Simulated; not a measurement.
# Ba2CuBrO2, r2SCAN: a self-consistent calculation at fixed positions

Program: an electronic-structure code (development build), plane waves with its own PAW datasets. The cell is strained, with displaced atoms. It was generated, and needn't be a real material.

## Input

Lengths are in Å, energies in eV and positions fractional. Keys for the starting density, mixing and convergence are left out.

```yaml
crystal:
  lattice:
    - [4.195016, 0.055096, -0.005846]
    - [-2.049794, 3.678882, 0.012038]
    - [-2.094993, 1.232037, 9.77073]
  atoms:
    - { symbol: Ba, position: [0.750745, 0.257159, 0.246447] }
    - { symbol: Ba, position: [0.254986, 0.765745, 0.757234] }
    - { symbol: Cu, position: [0.50311, 0.49572, 0.501907] }
    - { symbol: Br, position: [0.999557, 0.001962, 0.997407] }
    - { symbol: O, position: [0.424682, 0.550073, 0.311566] }
    - { symbol: O, position: [0.560248, 0.446885, 0.679934] }
kpoints:
  mp_grid: { grid: [5, 5, 2], shift: [0.5, 0.5, 0.0] }
magnetization:
  spin_polarized: false
scf:
  occupations: { method: fermi_dirac, width: 0.0377 }
  lower_state_search: "off"
hamiltonian:
  pseudopotentials: { kind: paw }
  xc: r2scan
basis:
  ecutwfc: 500
```

## Result

- Free energy: -22498.4510 eV per cell, -3749.7418 eV per atom (its zero depends on the PAW datasets)
- Energy extrapolated to zero smearing: -22498.4510 eV per cell
- Valence electrons: 58
- k-points at the start of the run: 26
- Spin: not polarised

Electrons near each atom are the smooth valence density's integral over a sphere (radii in Å: Ba 1.40, Cu 1.40, Br 1.40, O 0.95). The spheres may overlap, only waves up to 11 Å⁻¹ are summed, and the values aren't ionic charges.

| Atom | Electrons |
|---|---|
| Ba 1 | 7.41 |
| Ba 2 | 7.40 |
| Cu 3 | 19.25 |
| Br 4 | 6.16 |
| O 5 | 5.69 |
| O 6 | 5.73 |

Long-wave Fourier components of the smooth valence density, as its integral over the cell times exp(-iG·r), in electrons:

| h k l | d, Å | Re | Im |
|---|---|---|---|
| 0 0 1 | 9.765 | -16.1 | 0.17 |
| 0 0 2 | 4.882 | 1.86 | -0.34 |
| 0 1 0 | 3.674 | -21.3 | -0.59 |
| 1 0 0 | 3.662 | -21.2 | -0.12 |
| 0 1 1 | 3.596 | 17.1 | 1.26 |
| 1 -1 -1 | 3.585 | -21.5 | 0.40 |
| 1 0 -1 | 3.579 | 17.8 | 0.03 |
| 1 -1 0 | 3.501 | 17.6 | -0.85 |
| 0 1 -1 | 3.300 | 27.5 | -0.01 |
| 1 0 1 | 3.296 | 26.5 | -0.64 |
| 0 0 3 | 3.255 | -3.43 | 1.49 |
| 1 -1 -2 | 3.244 | 26.3 | 0.19 |
| 0 1 2 | 3.139 | -8.50 | 0.34 |
| 1 0 -2 | 3.123 | -9.09 | -0.18 |

This state isn't known to be the ground state.
